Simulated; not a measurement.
# Mg2Cl4O4H8, a composed functional: a self-consistent calculation at fixed positions

Program: an electronic-structure code (development build), plane waves with its own PAW datasets. The cell is strained, with displaced atoms. It was generated, and needn't be a real material.

## Input

Lengths are in Å, energies in eV and positions fractional. Keys for the starting density, mixing and convergence are left out.

```yaml
crystal:
  lattice:
    - [3.722463, 4.044893, 0.035704]
    - [3.193543, -4.029529, 3.472737]
    - [4.368469, -4.161697, -3.697576]
  atoms:
    - { symbol: Mg, position: [0.998571, 0.002696, 0.999946] }
    - { symbol: Mg, position: [0.007671, 0.49883, 0.503985] }
    - { symbol: Cl, position: [0.233298, 0.894132, 0.343193] }
    - { symbol: Cl, position: [0.239403, 0.406649, 0.831415] }
    - { symbol: Cl, position: [0.753064, 0.595904, 0.16217] }
    - { symbol: Cl, position: [0.755537, 0.109667, 0.65321] }
    - { symbol: O, position: [0.235176, 0.885793, 0.879265] }
    - { symbol: O, position: [0.240971, 0.380096, 0.389108] }
    - { symbol: O, position: [0.772969, 0.614527, 0.612239] }
    - { symbol: O, position: [0.769162, 0.108439, 0.125441] }
    - { symbol: H, position: [0.407197, 0.906287, 0.894492] }
    - { symbol: H, position: [0.41196, 0.411442, 0.38746] }
    - { symbol: H, position: [0.185941, 0.781208, 0.813755] }
    - { symbol: H, position: [0.203229, 0.284565, 0.311402] }
    - { symbol: H, position: [0.587952, 0.590093, 0.610323] }
    - { symbol: H, position: [0.582171, 0.090532, 0.110085] }
    - { symbol: H, position: [0.799621, 0.703971, 0.695389] }
    - { symbol: H, position: [0.790743, 0.213668, 0.186504] }
kpoints:
  mp_grid: { grid: [4, 3, 3], shift: [0.5, 0.5, 0.0] }
magnetization:
  spin_polarized: false
scf:
  occupations: { method: cold, width: 0.2433 }
  lower_state_search: "off"
hamiltonian:
  pseudopotentials: { kind: paw }
  xc: { exchange: r2scan, correlation: pbesol }
basis:
  ecutwfc: 500
```

## Result

- Free energy: -10626.3900 eV per cell, -590.3550 eV per atom (its zero depends on the PAW datasets)
- Energy extrapolated to zero smearing: -10626.3900 eV per cell
- Valence electrons: 80
- k-points at the start of the run: 18
- Spin: not polarised

Electrons near each atom are the smooth valence density's integral over a sphere (radii in Å: Mg 1.40, Cl 1.28, O 0.95, H 0.66). The spheres may overlap, only waves up to 11 Å⁻¹ are summed, and the values aren't ionic charges.

| Atom | Electrons |
|---|---|
| Mg 1 | 9.54 |
| Mg 2 | 9.72 |
| Cl 3 | 6.31 |
| Cl 4 | 6.31 |
| Cl 5 | 6.30 |
| Cl 6 | 6.30 |
| O 7 | 6.12 |
| O 8 | 6.13 |
| O 9 | 6.07 |
| O 10 | 6.10 |
| H 11 | 1.09 |
| H 12 | 1.13 |
| H 13 | 1.08 |
| H 14 | 1.05 |
| H 15 | 0.93 |
| H 16 | 0.89 |
| H 17 | 1.07 |
| H 18 | 1.20 |

Long-wave Fourier components of the smooth valence density, as its integral over the cell times exp(-iG·r), in electrons:

| h k l | d, Å | Re | Im |
|---|---|---|---|
| 0 0 1 | 6.459 | -1.20 | 0.17 |
| 0 1 0 | 5.619 | -0.37 | -0.22 |
| 0 1 1 | 5.493 | 20.0 | -0.26 |
| 1 0 0 | 5.450 | 19.2 | -0.35 |
| 1 0 1 | 4.242 | 0.73 | 0.91 |
| 1 -1 0 | 4.193 | -0.11 | 0.23 |
| 1 0 -1 | 4.092 | -1.04 | 0.05 |
| 1 -1 -1 | 4.068 | 11.1 | 1.11 |
| 1 1 1 | 3.696 | 19.1 | -1.60 |
| 1 1 0 | 3.681 | 0.57 | 0.59 |
| 0 1 -1 | 3.577 | 22.6 | 1.17 |
| 0 1 2 | 3.480 | -0.68 | 0.49 |
| 0 0 2 | 3.229 | 8.54 | -0.57 |
| 1 -1 1 | 3.142 | 9.14 | -0.89 |

This state isn't known to be the ground state.
